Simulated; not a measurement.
# BaHo2NiO5, r2SCAN: a self-consistent calculation at fixed positions

Program: an electronic-structure code (development build), plane waves with its own PAW datasets. The cell is strained, with displaced atoms. It was generated, and needn't be a real material.

## Input

Lengths are in Å, energies in eV and positions fractional. Keys for the starting density, mixing and convergence are left out.

```yaml
crystal:
  lattice:
    - [0.119896, 5.845369, -0.078607]
    - [3.884829, 0.078384, 0.029368]
    - [1.958108, 3.039316, -5.665833]
  atoms:
    - { symbol: Ba, position: [0.019159, 0.995798, 0.02329] }
    - { symbol: Ho, position: [0.748814, 0.190146, 0.565388], spin: 4.0 }
    - { symbol: Ho, position: [0.317035, 0.78003, 0.402795], spin: 4.0 }
    - { symbol: Ni, position: [0.522235, 0.475268, 0.004464], spin: 2.0 }
    - { symbol: O, position: [0.123699, 0.40195, 0.30646] }
    - { symbol: O, position: [0.603103, 0.391455, 0.291178] }
    - { symbol: O, position: [0.938202, 0.688355, 0.660607] }
    - { symbol: O, position: [0.41984, 0.59747, 0.694754] }
    - { symbol: O, position: [0.51866, 0.980629, 0.997298] }
kpoints:
  mp_grid: { grid: [4, 5, 3], shift: [0.0, 0.0, 0.0] }
magnetization:
  spin_polarized: true
scf:
  occupations: { method: tetrahedron }
hamiltonian:
  pseudopotentials: { kind: paw }
  xc: r2scan
basis:
  ecutwfc: 500
```

## Result

- Free energy: -37329.4611 eV per cell, -4147.7179 eV per atom (its zero depends on the PAW datasets)
- Valence electrons: 100
- k-points at the start of the run: 31
- Spin: collinear
- Total spin moment of the cell: about 10.0 μB

Electrons near each atom are the smooth valence density's integral over a sphere (radii in Å: Ba 1.40, Ho 1.40, Ni 1.38, O 0.95). The spheres may overlap, only waves up to 11 Å⁻¹ are summed, and the values aren't ionic charges. The spin moments are the program's own, from other spheres that don't overlap.

| Atom | Electrons | Spin moment, μB |
|---|---|---|
| Ba 1 | 7.34 | 0.00 |
| Ho 2 | 18.98 | 3.90 |
| Ho 3 | 19.16 | 3.89 |
| Ni 4 | 17.62 | 1.59 |
| O 5 | 5.76 | 0.08 |
| O 6 | 5.71 | 0.07 |
| O 7 | 5.73 | 0.06 |
| O 8 | 5.65 | 0.07 |
| O 9 | 5.78 | 0.08 |

Long-wave Fourier components of the smooth valence density, as its integral over the cell times exp(-iG·r), in electrons:

| h k l | d, Å | Re | Im |
|---|---|---|---|
| 0 0 1 | 5.639 | -10.6 | -5.13 |
| 1 0 1 | 5.246 | -26.2 | 3.25 |
| 1 0 0 | 5.128 | -22.4 | 2.45 |
| 0 1 0 | 3.689 | -10.5 | 0.83 |
| 0 1 1 | 3.652 | -5.78 | 0.08 |
| 1 1 1 | 3.296 | -16.6 | -1.34 |
| 1 0 2 | 3.202 | 8.47 | 1.45 |
| 1 -1 0 | 3.174 | -12.0 | 4.37 |
| 1 0 -1 | 3.122 | 1.48 | -3.31 |
| 2 0 1 | 2.920 | 27.4 | -10.9 |
| 1 1 2 | 2.848 | 33.5 | -2.27 |
| 1 1 0 | 2.843 | 35.8 | 0.85 |
| 0 0 2 | 2.820 | 21.1 | -0.55 |
| 1 -1 1 | 2.800 | 31.3 | -6.13 |

This state isn't known to be the ground state. An open f shell has many self-consistent states, and a run often ends in a higher one.
